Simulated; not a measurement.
# Ge8Li8, PBE: a self-consistent calculation at fixed positions

Program: an electronic-structure code (development build), plane waves with its own PAW datasets. The cell matches entry 4030886 of the Crystallography Open Database, at 1.046 times its volume per atom.

## Input

Lengths are in Å, energies in eV and positions fractional. Keys for the starting density, mixing and convergence are left out.

```yaml
crystal:
  lattice:
    - [0.0, 0.0, 5.871706]
    - [4.956028, -4.956028, 2.935853]
    - [4.956028, 4.956028, -2.935853]
  atoms:
    - { symbol: Ge, position: [0.5556, 0.1592, 0.0556] }
    - { symbol: Ge, position: [0.2148, 0.4444, 0.1592] }
    - { symbol: Ge, position: [0.1592, 0.3408, 0.4444] }
    - { symbol: Ge, position: [0.0, 0.0556, 0.3408] }
    - { symbol: Ge, position: [0.4444, 0.8408, 0.9444] }
    - { symbol: Ge, position: [0.7852, 0.5556, 0.8408] }
    - { symbol: Ge, position: [0.8408, 0.6592, 0.5556] }
    - { symbol: Ge, position: [0.0, 0.9444, 0.6592] }
    - { symbol: Li, position: [0.957, 0.195, 0.957] }
    - { symbol: Li, position: [0.652, 0.543, 0.195] }
    - { symbol: Li, position: [0.695, 0.305, 0.543] }
    - { symbol: Li, position: [0.5, 0.957, 0.305] }
    - { symbol: Li, position: [0.043, 0.805, 0.043] }
    - { symbol: Li, position: [0.348, 0.457, 0.805] }
    - { symbol: Li, position: [0.305, 0.695, 0.457] }
    - { symbol: Li, position: [0.5, 0.043, 0.695] }
kpoints:
  mp_grid: { grid: [4, 3, 3], shift: [0.0, 0.5, 0.5] }
magnetization:
  spin_polarized: false
scf:
  occupations: { method: fermi_dirac, width: 0.0449 }
  lower_state_search: "off"
hamiltonian:
  pseudopotentials: { kind: paw }
  xc: pbe
basis:
  ecutwfc: 420
```

## Result

- Free energy: -36001.9018 eV per cell, -2250.1189 eV per atom (its zero depends on the PAW datasets)
- Energy extrapolated to zero smearing: -36001.8954 eV per cell
- Valence electrons: 136
- k-points at the start of the run: 19
- Spin: not polarised

Electrons near each atom are the smooth valence density's integral over a sphere (radii in Å: Ge 1.40, Li 1.40). The spheres may overlap, only waves up to 11 Å⁻¹ are summed, and the values aren't ionic charges.

| Atom | Electrons |
|---|---|
| Ge 1 | 12.91 |
| Ge 2 | 12.91 |
| Ge 3 | 12.91 |
| Ge 4 | 12.91 |
| Ge 5 | 12.91 |
| Ge 6 | 12.91 |
| Ge 7 | 12.91 |
| Ge 8 | 12.91 |
| Li 9 | 2.65 |
| Li 10 | 2.65 |
| Li 11 | 2.65 |
| Li 12 | 2.65 |
| Li 13 | 2.65 |
| Li 14 | 2.65 |
| Li 15 | 2.65 |
| Li 16 | 2.65 |

Long-wave Fourier components of the smooth valence density, as its integral over the cell times exp(-iG·r), in electrons:

| h k l | d, Å | Re | Im |
|---|---|---|---|
| 1 0 0 | 5.052 | 15.1 | 0.00 |
| 1 0 -1 | 5.052 | -15.1 | 0.00 |
| 1 1 0 | 5.052 | -15.1 | 0.00 |
| 1 1 -1 | 5.052 | -15.1 | 0.00 |
| 0 1 1 | 4.956 | -22.8 | 0.00 |
| 0 1 -1 | 4.956 | 22.8 | 0.00 |
| 1 0 1 | 3.538 | -52.0 | 0.00 |
| 1 -1 0 | 3.538 | 10.9 | 0.00 |
| 1 0 -2 | 3.538 | -10.9 | 0.00 |
| 1 1 1 | 3.538 | 10.9 | 0.00 |
| 1 2 0 | 3.538 | 52.0 | 0.00 |
| 1 -1 -1 | 3.538 | -52.0 | 0.00 |
| 1 1 -2 | 3.538 | -52.0 | 0.00 |
| 1 2 -1 | 3.538 | 10.9 | 0.00 |

This state isn't known to be the ground state.
